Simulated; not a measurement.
# Bi2Cl4BrY, r2SCAN: a self-consistent calculation at fixed positions

Program: an electronic-structure code (development build), plane waves with its own PAW datasets. The cell is a known structure type with other elements put in, at an estimated volume. It was generated, and needn't be a real material.

## Input

Lengths are in Å, energies in eV and positions fractional. Keys for the starting density, mixing and convergence are left out.

```yaml
crystal:
  lattice:
    - [4.375672, 0.0, 0.0]
    - [0.0, 4.375672, 0.0]
    - [0.0, 0.0, 10.36385]
  atoms:
    - { symbol: Bi, position: [0.5, 0.5, 0.7285] }
    - { symbol: Bi, position: [0.5, 0.5, 0.2715] }
    - { symbol: Cl, position: [0.5, 0.0, 0.85] }
    - { symbol: Cl, position: [0.0, 0.5, 0.85] }
    - { symbol: Cl, position: [0.5, 0.0, 0.15] }
    - { symbol: Cl, position: [0.0, 0.5, 0.15] }
    - { symbol: Br, position: [0.0, 0.0, 0.5] }
    - { symbol: "Y", position: [0.0, 0.0, 0.0] }
kpoints:
  mp_grid: { grid: [4, 4, 2], shift: [0.0, 0.0, 0.5] }
magnetization:
  spin_polarized: false
scf:
  occupations: { method: fermi_dirac, width: 0.025 }
  lower_state_search: "off"
hamiltonian:
  pseudopotentials: { kind: paw }
  xc: r2scan
basis:
  ecutwfc: 500
```

## Result

- Free energy: -35811.5434 eV per cell, -4476.4429 eV per atom (its zero depends on the PAW datasets)
- Energy extrapolated to zero smearing: -35811.5353 eV per cell
- Valence electrons: 76
- k-points at the start of the run: 6
- Spin: not polarised

Electrons near each atom are the smooth valence density's integral over a sphere (radii in Å: Bi 1.40, Cl 1.28, Br 1.40, Y 1.40). The spheres may overlap, only waves up to 11 Å⁻¹ are summed, and the values aren't ionic charges.

| Atom | Electrons |
|---|---|
| Bi 1 | 12.90 |
| Bi 2 | 12.90 |
| Cl 3 | 6.47 |
| Cl 4 | 6.47 |
| Cl 5 | 6.47 |
| Cl 6 | 6.47 |
| Br 7 | 6.00 |
| Y 8 | 9.05 |

Long-wave Fourier components of the smooth valence density, as its integral over the cell times exp(-iG·r), in electrons:

| h k l | d, Å | Re | Im |
|---|---|---|---|
| 0 0 1 | 10.364 | 15.2 | 0.00 |
| 0 0 2 | 5.182 | -15.4 | 0.00 |
| 0 1 0 | 4.376 | -9.44 | 0.00 |
| 1 0 0 | 4.376 | -9.44 | 0.00 |
| 0 1 1 | 4.031 | 5.19 | 0.00 |
| 0 1 -1 | 4.031 | 5.19 | 0.00 |
| 1 0 1 | 4.031 | 5.19 | 0.00 |
| 1 0 -1 | 4.031 | 5.19 | 0.00 |
| 0 0 3 | 3.455 | -6.27 | 0.00 |
| 0 1 2 | 3.343 | 26.2 | 0.00 |
| 0 1 -2 | 3.343 | 26.2 | 0.00 |
| 1 0 2 | 3.343 | 26.2 | 0.00 |
| 1 0 -2 | 3.343 | 26.2 | 0.00 |
| 1 1 0 | 3.094 | 10.3 | 0.00 |

This state isn't known to be the ground state.
